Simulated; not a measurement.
# Ni2Cl4, PBE with spin-orbit coupling: a self-consistent calculation at fixed positions

Program: an electronic-structure code (development build), plane waves with its own PAW datasets. The cell is a known structure type with other elements put in, at an estimated volume. It was generated, and needn't be a real material.

## Input

Lengths are in Å, energies in eV and positions fractional. Keys for the starting density, mixing and convergence are left out.

```yaml
crystal:
  lattice:
    - [0.0, 6.10211, 0.0]
    - [3.523056, 0.0, 0.0]
    - [0.0, -2.034033, 5.753671]
  atoms:
    - { symbol: Ni, position: [0.0, 0.0, 0.0], spin: 2, spin_axis: [0.0, -0.3333, 0.94282] }
    - { symbol: Ni, position: [0.5, 0.5, 0.0], spin: 2, spin_axis: [0.0, -0.3333, 0.94282] }
    - { symbol: Cl, position: [0.25, 0.0, 0.75] }
    - { symbol: Cl, position: [0.75, 0.5, 0.75] }
    - { symbol: Cl, position: [0.25, 0.5, 0.25] }
    - { symbol: Cl, position: [0.75, 0.0, 0.25] }
kpoints:
  mp_grid: { grid: [3, 5, 3], shift: [0.5, 0.0, 0.5] }
magnetization:
  noncollinear: true
  spin_orbit: true
scf:
  occupations: { method: fermi_dirac }
hamiltonian:
  pseudopotentials: { kind: paw_fr }
  xc: pbe
basis:
  ecutwfc: 420
```

## Result

- Free energy: -16001.5055 eV per cell, -2666.9176 eV per atom (its zero depends on the PAW datasets)
- Energy extrapolated to zero smearing: -16001.5037 eV per cell
- Valence electrons: 64
- k-points at the start of the run: 15
- Spin: spinor wavefunctions
- Total spin moment of the cell: about (0.0, -1.3, 3.8) μB

Electrons near each atom are the smooth valence density's integral over a sphere (radii in Å: Ni 1.38, Cl 1.28). The spheres may overlap, only waves up to 11 Å⁻¹ are summed, and the values aren't ionic charges. The spin moments are the program's own, under a smooth weight round each atom that overlaps its neighbours', so an atom can show some of a neighbour's spin and they needn't add up to the total.

| Atom | Electrons | Spin moment (x, y, z), μB |
|---|---|---|
| Ni 1 | 17.14 | 0.00, -0.48, 1.37 |
| Ni 2 | 17.14 | 0.00, -0.48, 1.37 |
| Cl 3 | 6.18 | 0.00, -0.07, 0.19 |
| Cl 4 | 6.18 | 0.00, -0.07, 0.19 |
| Cl 5 | 6.18 | 0.00, -0.07, 0.19 |
| Cl 6 | 6.18 | 0.00, -0.07, 0.19 |

Long-wave Fourier components of the smooth valence density, as its integral over the cell times exp(-iG·r), in electrons:

| h k l | d, Å | Re | Im |
|---|---|---|---|
| 0 0 1 | 5.754 | 32.7 | 0.00 |
| 1 1 0 | 3.005 | 26.9 | 0.00 |
| 1 -1 0 | 3.005 | 26.9 | 0.00 |
| 2 0 -1 | 3.005 | 26.9 | 0.00 |
| 0 0 2 | 2.877 | 13.4 | 0.00 |
| 2 0 0 | 2.877 | 13.3 | 0.00 |
| 1 1 -1 | 2.877 | 13.3 | 0.00 |
| 1 -1 -1 | 2.877 | 13.3 | 0.00 |
| 1 1 1 | 2.491 | 34.5 | 0.00 |
| 1 -1 1 | 2.491 | 34.5 | 0.00 |
| 2 0 -2 | 2.491 | 34.5 | 0.00 |
| 2 0 1 | 2.286 | 23.0 | 0.00 |
| 1 1 -2 | 2.286 | 23.0 | 0.00 |
| 1 -1 -2 | 2.286 | 23.0 | 0.00 |

This state isn't known to be the ground state.
